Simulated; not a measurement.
# MoLuBa2O6, r2SCAN: a self-consistent calculation at fixed positions

Program: an electronic-structure code (development build), plane waves with its own PAW datasets. The cell is a known structure type with other elements put in, at an estimated volume. It was generated, and needn't be a real material.

## Input

Lengths are in Å, energies in eV and positions fractional. Keys for the starting density, mixing and convergence are left out.

```yaml
crystal:
  lattice:
    - [0.0, 4.17212825, 4.17212825]
    - [4.17212825, 0.0, 4.17212825]
    - [4.17212825, 4.17212825, 0.0]
  atoms:
    - { symbol: Mo, position: [0.0, 0.0, 0.0], spin: 1.0 }
    - { symbol: Lu, position: [0.5, 0.5, 0.5] }
    - { symbol: Ba, position: [0.25, 0.25, 0.25] }
    - { symbol: Ba, position: [0.75, 0.75, 0.75] }
    - { symbol: O, position: [0.763654407, 0.236345593, 0.236345593] }
    - { symbol: O, position: [0.236345593, 0.763654407, 0.763654407] }
    - { symbol: O, position: [0.236345593, 0.763654407, 0.236345593] }
    - { symbol: O, position: [0.763654407, 0.236345593, 0.763654407] }
    - { symbol: O, position: [0.236345593, 0.236345593, 0.763654407] }
    - { symbol: O, position: [0.763654407, 0.763654407, 0.236345593] }
kpoints:
  mp_grid: { grid: [4, 4, 4], shift: [0.0, 0.0, 0.0] }
magnetization:
  spin_polarized: true
scf:
  occupations: { method: fermi_dirac }
hamiltonian:
  pseudopotentials: { kind: paw }
  xc: r2scan
basis:
  ecutwfc: 500
```

## Result

- Free energy: -35067.0488 eV per cell, -3506.7049 eV per atom (its zero depends on the PAW datasets)
- Energy extrapolated to zero smearing: -35067.0003 eV per cell
- Valence electrons: 95
- k-points at the start of the run: 8
- Spin: collinear
- Total spin moment of the cell: about 0.9 μB

Electrons near each atom are the smooth valence density's integral over a sphere (radii in Å: Mo 1.40, Lu 1.40, Ba 1.40, O 0.95). The spheres may overlap, only waves up to 11 Å⁻¹ are summed, and the values aren't ionic charges. The spin moments are the program's own, from other spheres that don't overlap.

| Atom | Electrons | Spin moment, μB |
|---|---|---|
| Mo 1 | 13.34 | 0.53 |
| Lu 2 | 23.22 | 0.01 |
| Ba 3 | 7.35 | 0.01 |
| Ba 4 | 7.35 | 0.01 |
| O 5 | 5.75 | 0.00 |
| O 6 | 5.75 | 0.00 |
| O 7 | 5.75 | 0.00 |
| O 8 | 5.75 | 0.00 |
| O 9 | 5.75 | 0.00 |
| O 10 | 5.75 | 0.00 |

Long-wave Fourier components of the smooth valence density, as its integral over the cell times exp(-iG·r), in electrons:

| h k l | d, Å | Re | Im |
|---|---|---|---|
| 0 0 1 | 4.818 | -7.64 | 0.00 |
| 0 1 0 | 4.818 | -7.64 | 0.00 |
| 1 0 0 | 4.818 | -7.64 | 0.00 |
| 1 1 1 | 4.818 | -7.64 | 0.00 |
| 0 1 1 | 4.172 | 29.6 | 0.00 |
| 1 0 1 | 4.172 | 29.6 | 0.00 |
| 1 1 0 | 4.172 | 29.6 | 0.00 |
| 0 1 -1 | 2.950 | 22.3 | 0.00 |
| 1 0 -1 | 2.950 | 22.3 | 0.00 |
| 1 1 2 | 2.950 | 22.3 | 0.00 |
| 1 2 1 | 2.950 | 22.3 | 0.00 |
| 1 -1 0 | 2.950 | 22.3 | 0.00 |
| 2 1 1 | 2.950 | 22.3 | 0.00 |
| 0 1 2 | 2.516 | -9.92 | 0.00 |

This state isn't known to be the ground state.
